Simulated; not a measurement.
# Ce2As2Cd2O2, BLYP: a self-consistent calculation at fixed positions

Program: an electronic-structure code (development build), plane waves with its own PAW datasets. The cell is strained, with displaced atoms. It was generated, and needn't be a real material.

## Input

Lengths are in Å, energies in eV and positions fractional. Keys for the starting density, mixing and convergence are left out.

```yaml
crystal:
  lattice:
    - [4.15598, -0.005518, -0.008171]
    - [-0.005518, 4.159684, -0.028159]
    - [-0.017882, -0.061627, 9.034582]
  atoms:
    - { symbol: Ce, position: [0.275263, 0.255257, 0.112234], spin: 1.0 }
    - { symbol: Ce, position: [0.781809, 0.75867, 0.873453], spin: -1.0 }
    - { symbol: As, position: [0.241145, 0.217658, 0.682838] }
    - { symbol: As, position: [0.752879, 0.754699, 0.316924] }
    - { symbol: Cd, position: [0.737447, 0.240612, 0.510883] }
    - { symbol: Cd, position: [0.261565, 0.73789, 0.510471] }
    - { symbol: O, position: [0.73835, 0.258368, 0.005794] }
    - { symbol: O, position: [0.258512, 0.734275, 0.997679] }
kpoints:
  mp_grid: { grid: [4, 4, 2], shift: [0.0, 0.5, 0.5] }
magnetization:
  spin_polarized: true
scf:
  occupations: { method: fermi_dirac }
hamiltonian:
  pseudopotentials: { kind: paw }
  xc: blyp
basis:
  ecutwfc: 420
```

## Result

- Free energy: -40609.8083 eV per cell, -5076.2260 eV per atom (its zero depends on the PAW datasets)
- Energy extrapolated to zero smearing: -40609.6332 eV per cell
- Valence electrons: 106
- k-points at the start of the run: 16
- Spin: collinear
- Total spin moment of the cell: about 1.9 μB

Electrons near each atom are the smooth valence density's integral over a sphere (radii in Å: Ce 1.40, As 1.40, Cd 1.40, O 0.95). The spheres may overlap, only waves up to 11 Å⁻¹ are summed, and the values aren't ionic charges. The spin moments are the program's own, from other spheres that don't overlap.

| Atom | Electrons | Spin moment, μB |
|---|---|---|
| Ce 1 | 9.47 | 0.79 |
| Ce 2 | 9.40 | 0.92 |
| As 3 | 14.33 | 0.00 |
| As 4 | 14.17 | -0.01 |
| Cd 5 | 18.98 | 0.00 |
| Cd 6 | 18.99 | 0.00 |
| O 7 | 5.75 | -0.02 |
| O 8 | 5.74 | -0.02 |

Long-wave Fourier components of the smooth valence density, as its integral over the cell times exp(-iG·r), in electrons:

| h k l | d, Å | Re | Im |
|---|---|---|---|
| 0 0 1 | 9.034 | -22.4 | 3.08 |
| 0 0 2 | 4.517 | 27.9 | -4.53 |
| 0 1 0 | 4.159 | 1.87 | 0.20 |
| 1 0 0 | 4.156 | -1.92 | -0.04 |
| 0 1 -1 | 3.798 | -13.6 | -2.70 |
| 1 0 -1 | 3.781 | -11.4 | -2.24 |
| 1 0 1 | 3.770 | 14.3 | 1.39 |
| 0 1 1 | 3.759 | 10.6 | 1.72 |
| 0 1 -2 | 3.081 | 22.9 | -0.17 |
| 1 0 -2 | 3.064 | 20.9 | -2.62 |
| 1 0 2 | 3.052 | -27.4 | 0.80 |
| 0 1 2 | 3.039 | -27.6 | -1.88 |
| 0 0 3 | 3.011 | -3.85 | 4.34 |
| 1 -1 0 | 2.944 | -6.63 | -0.75 |

This state isn't known to be the ground state. An open f shell has many self-consistent states, and a run often ends in a higher one.
